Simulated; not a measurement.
# Co8S8Sb8, PBE: a self-consistent calculation at fixed positions

Program: an electronic-structure code (development build), plane waves with its own PAW datasets. The cell is a crystal's, with a point defect. It was generated, and needn't be a real material.

## Input

Lengths are in Å, energies in eV and positions fractional. Keys for the starting density, mixing and convergence are left out.

```yaml
crystal:
  lattice:
    - [4.775343, 5.712813, -3.380896]
    - [0.055972, 5.666786, 3.381838]
    - [4.989982, -5.755571, 3.601439]
  atoms:
    - { symbol: Co, position: [0.14954, 0.030234, 0.15358] }
    - { symbol: Co, position: [0.658977, 0.012706, 0.671509] }
    - { symbol: Co, position: [0.361943, 0.501723, 0.897598] }
    - { symbol: Co, position: [0.907333, 0.48897, 0.409416] }
    - { symbol: Co, position: [0.364651, 0.474518, 0.384874] }
    - { symbol: S, position: [0.130383, 0.993067, 0.609214] }
    - { symbol: Co, position: [0.879733, 0.461193, 0.849696] }
    - { symbol: Co, position: [0.591439, 0.03361, 0.14006] }
    - { symbol: Sb, position: [0.362348, 0.666995, 0.662902] }
    - { symbol: Sb, position: [0.117368, 0.155964, 0.920554] }
    - { symbol: Sb, position: [0.859746, 0.71097, 0.176651] }
    - { symbol: Sb, position: [0.64447, 0.163028, 0.397411] }
    - { symbol: Sb, position: [0.327176, 0.211082, 0.647651] }
    - { symbol: Sb, position: [0.089175, 0.683823, 0.879845] }
    - { symbol: Sb, position: [0.843438, 0.152297, 0.122561] }
    - { symbol: Sb, position: [0.559433, 0.710728, 0.401775] }
    - { symbol: S, position: [0.143799, 0.839325, 0.338055] }
    - { symbol: S, position: [0.6387, 0.822592, 0.818648] }
    - { symbol: S, position: [0.402581, 0.2914, 0.082705] }
    - { symbol: S, position: [0.899686, 0.305768, 0.574485] }
    - { symbol: S, position: [0.163777, 0.319402, 0.35033] }
    - { symbol: S, position: [0.695651, 0.290471, 0.878135] }
    - { symbol: Co, position: [0.424754, 0.831516, 0.123519] }
    - { symbol: S, position: [0.928309, 0.798707, 0.613232] }
kpoints:
  mp_grid: { grid: [3, 3, 3], shift: [0.5, 0.0, 0.0] }
magnetization:
  spin_polarized: false
scf:
  occupations: { method: fermi_dirac, width: 0.0225 }
  lower_state_search: "off"
hamiltonian:
  pseudopotentials: { kind: paw }
  xc: pbe
total_charge: 1
basis:
  ecutwfc: 420
```

## Result

- Free energy: -100107.5350 eV per cell, -4171.1473 eV per atom (its zero depends on the PAW datasets)
- Energy extrapolated to zero smearing: -100107.5228 eV per cell
- Valence electrons: 303
- k-points at the start of the run: 14
- Spin: not polarised

Electrons near each atom are the smooth valence density's integral over a sphere (radii in Å: Co 1.39, S 1.32, Sb 1.40). The spheres may overlap, only waves up to 11 Å⁻¹ are summed, and the values aren't ionic charges.

| Atom | Electrons |
|---|---|
| Co 1 | 17.76 |
| Co 2 | 17.51 |
| Co 3 | 17.52 |
| Co 4 | 17.38 |
| Co 5 | 17.39 |
| S 6 | 5.93 |
| Co 7 | 17.18 |
| Co 8 | 18.29 |
| Sb 9 | 13.43 |
| Sb 10 | 13.43 |
| Sb 11 | 13.18 |
| Sb 12 | 13.70 |
| Sb 13 | 13.32 |
| Sb 14 | 13.60 |
| Sb 15 | 13.42 |
| Sb 16 | 13.19 |
| S 17 | 5.50 |
| S 18 | 5.41 |
| S 19 | 5.81 |
| S 20 | 5.67 |
| S 21 | 5.84 |
| S 22 | 5.64 |
| Co 23 | 16.80 |
| S 24 | 5.61 |

Long-wave Fourier components of the smooth valence density, as its integral over the cell times exp(-iG·r), in electrons:

| h k l | d, Å | Re | Im |
|---|---|---|---|
| 0 0 1 | 7.705 | 12.5 | -12.6 |
| 1 0 0 | 7.378 | -12.4 | -4.84 |
| 1 0 -1 | 5.932 | 5.74 | -17.3 |
| 0 1 0 | 5.833 | 3.13 | -2.88 |
| 1 1 -1 | 5.699 | 19.5 | -11.3 |
| 1 1 0 | 5.503 | -8.02 | 3.81 |
| 0 1 -1 | 5.427 | 16.0 | 22.1 |
| 1 0 1 | 4.878 | 25.8 | -2.64 |
| 0 1 1 | 4.134 | 23.3 | -20.0 |
| 1 1 -2 | 4.008 | 15.1 | -16.5 |
| 1 -1 0 | 4.000 | -20.2 | 24.2 |
| 2 1 -1 | 3.942 | -0.74 | -10.5 |
| 0 0 2 | 3.852 | -8.76 | 1.85 |
| 1 1 1 | 3.808 | -6.09 | -11.1 |

This state isn't known to be the ground state.
